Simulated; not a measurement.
# Ge2Ca2Cu2, PBEsol: a self-consistent calculation at fixed positions

Program: an electronic-structure code (development build), plane waves with its own PAW datasets. The cell is a known structure type with other elements put in, at an estimated volume. It was generated, and needn't be a real material.

## Input

Lengths are in Å, energies in eV and positions fractional. Keys for the starting density, mixing and convergence are left out.

```yaml
crystal:
  lattice:
    - [4.25203126, 0.0, 0.0]
    - [0.0, 4.25203126, 0.0]
    - [0.0, 0.0, 7.22253245]
  atoms:
    - { symbol: Ge, position: [0.0, 0.5, 0.721] }
    - { symbol: Ge, position: [0.5, 0.0, 0.279] }
    - { symbol: Ca, position: [0.0, 0.5, 0.165] }
    - { symbol: Ca, position: [0.5, 0.0, 0.835] }
    - { symbol: Cu, position: [0.0, 0.0, 0.0], spin: 1, spin_axis: [0.61298, 0.78217, -0.11165] }
    - { symbol: Cu, position: [0.5, 0.5, 0.0], spin: 1, spin_axis: [-0.31563, -0.51026, 0.80001] }
kpoints:
  mp_grid: { grid: [4, 4, 3], shift: [0.5, 0.5, 0.5] }
magnetization:
  noncollinear: true
  spin_orbit: false
scf:
  occupations: { method: methfessel_paxton, width: 0.0175 }
hamiltonian:
  pseudopotentials: { kind: paw }
  xc: pbesol
basis:
  ecutwfc: 420
```

## Result

- Free energy: -25269.0852 eV per cell, -4211.5142 eV per atom (its zero depends on the PAW datasets)
- Energy extrapolated to zero smearing: -25269.0852 eV per cell
- Valence electrons: 86
- k-points at the start of the run: 6
- Spin: spinor wavefunctions
- Total spin moment of the cell: about (0.1, 0.1, 0.1) μB

Electrons near each atom are the smooth valence density's integral over a sphere (radii in Å: Ge 1.40, Ca 1.40, Cu 1.40). The spheres may overlap, only waves up to 11 Å⁻¹ are summed, and the values aren't ionic charges. The spin moments are the program's own, under a smooth weight round each atom that overlaps its neighbours', so an atom can show some of a neighbour's spin and they needn't add up to the total.

| Atom | Electrons | Spin moment (x, y, z), μB |
|---|---|---|
| Ge 1 | 12.65 | 0.01, 0.01, 0.01 |
| Ge 2 | 12.65 | 0.01, 0.01, 0.01 |
| Ca 3 | 8.92 | 0.00, 0.00, 0.01 |
| Ca 4 | 8.92 | 0.00, 0.00, 0.01 |
| Cu 5 | 18.75 | 0.00, 0.00, 0.01 |
| Cu 6 | 18.75 | 0.00, 0.00, 0.01 |

Long-wave Fourier components of the smooth valence density, as the integral over the cell of the density times exp(-iG·r), in electrons:

| h k l | d, Å | Re | Im |
|---|---|---|---|
| 0 0 1 | 7.223 | 40.4 | 0.00 |
| 0 1 1 | 3.664 | 0.00 | -9.83 |
| 0 1 -1 | 3.664 | 0.00 | 9.83 |
| 1 0 1 | 3.664 | 0.00 | 9.83 |
| 1 0 -1 | 3.664 | 0.00 | -9.83 |
| 0 0 2 | 3.611 | 5.48 | 0.00 |
| 1 1 0 | 3.007 | -1.32 | 0.00 |
| 1 -1 0 | 3.007 | -1.32 | 0.00 |
| 1 1 1 | 2.776 | 26.0 | 0.00 |
| 1 1 -1 | 2.776 | 26.0 | 0.00 |
| 1 -1 1 | 2.776 | 26.0 | 0.00 |
| 1 -1 -1 | 2.776 | 26.0 | 0.00 |
| 0 1 2 | 2.752 | 0.00 | 15.7 |
| 0 1 -2 | 2.752 | 0.00 | -15.7 |

This state isn't known to be the ground state.
